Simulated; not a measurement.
# ReRu2Si2, r2SCAN with spin-orbit coupling: a self-consistent calculation at fixed positions

Program: an electronic-structure code (development build), plane waves with its own PAW datasets. The cell is a known structure type with other elements put in, at an estimated volume. It was generated, and needn't be a real material.

## Input

Lengths are in Å, energies in eV and positions fractional. Keys for the starting density, mixing and convergence are left out.

```yaml
crystal:
  lattice:
    - [0.0, 3.85362, 0.0]
    - [3.85362, 0.0, 0.0]
    - [1.92681, 1.92681, -4.62099]
  atoms:
    - { symbol: Re, position: [0.0, 0.0, 0.0] }
    - { symbol: Ru, position: [0.75, 0.25, 0.5] }
    - { symbol: Ru, position: [0.25, 0.75, 0.5] }
    - { symbol: Si, position: [0.3312, 0.3312, 0.3376] }
    - { symbol: Si, position: [0.6688, 0.6688, 0.6624] }
kpoints:
  mp_grid: { grid: [5, 5, 4], shift: [0.0, 0.0, 0.5] }
magnetization:
  noncollinear: true
  spin_orbit: true
scf:
  occupations: { method: fermi_dirac }
hamiltonian:
  pseudopotentials: { kind: paw_fr }
  xc: r2scan
basis:
  ecutwfc: 500
```

## Result

- Free energy: -23896.0127 eV per cell, -4779.2025 eV per atom (its zero depends on the PAW datasets)
- Energy extrapolated to zero smearing: -23895.9652 eV per cell
- Valence electrons: 55
- k-points at the start of the run: 30
- Spin: spinor wavefunctions, with every site's spin moment under 0.01 μB

Electrons near each atom are the smooth valence density's integral over a sphere (radii in Å: Re 1.40, Ru 1.40, Si 1.40). The spheres may overlap, only waves up to 11 Å⁻¹ are summed, and the values aren't ionic charges.

| Atom | Electrons |
|---|---|
| Re 1 | 13.19 |
| Ru 2 | 16.55 |
| Ru 3 | 16.55 |
| Si 4 | 5.67 |
| Si 5 | 5.67 |

Long-wave Fourier components of the smooth valence density, as its integral over the cell times exp(-iG·r), in electrons:

| h k l | d, Å | Re | Im |
|---|---|---|---|
| 0 0 1 | 4.621 | -16.7 | 0.00 |
| 0 1 0 | 3.557 | 8.05 | 0.00 |
| 0 1 1 | 3.557 | 8.05 | 0.00 |
| 1 0 0 | 3.557 | 8.05 | 0.00 |
| 1 0 1 | 3.557 | 8.05 | 0.00 |
| 1 1 1 | 2.725 | -8.93 | 0.00 |
| 1 -1 0 | 2.725 | -8.93 | 0.00 |
| 0 1 2 | 2.406 | 7.20 | 0.00 |
| 0 1 -1 | 2.406 | 7.20 | 0.00 |
| 1 0 2 | 2.406 | 7.20 | 0.00 |
| 1 0 -1 | 2.406 | 7.20 | 0.00 |
| 1 1 0 | 2.347 | 20.2 | 0.00 |
| 1 1 2 | 2.347 | 20.2 | 0.00 |
| 1 -1 1 | 2.347 | 20.2 | 0.00 |

A later search on this cell and these settings reached a lower state, so the state above isn't the ground state.
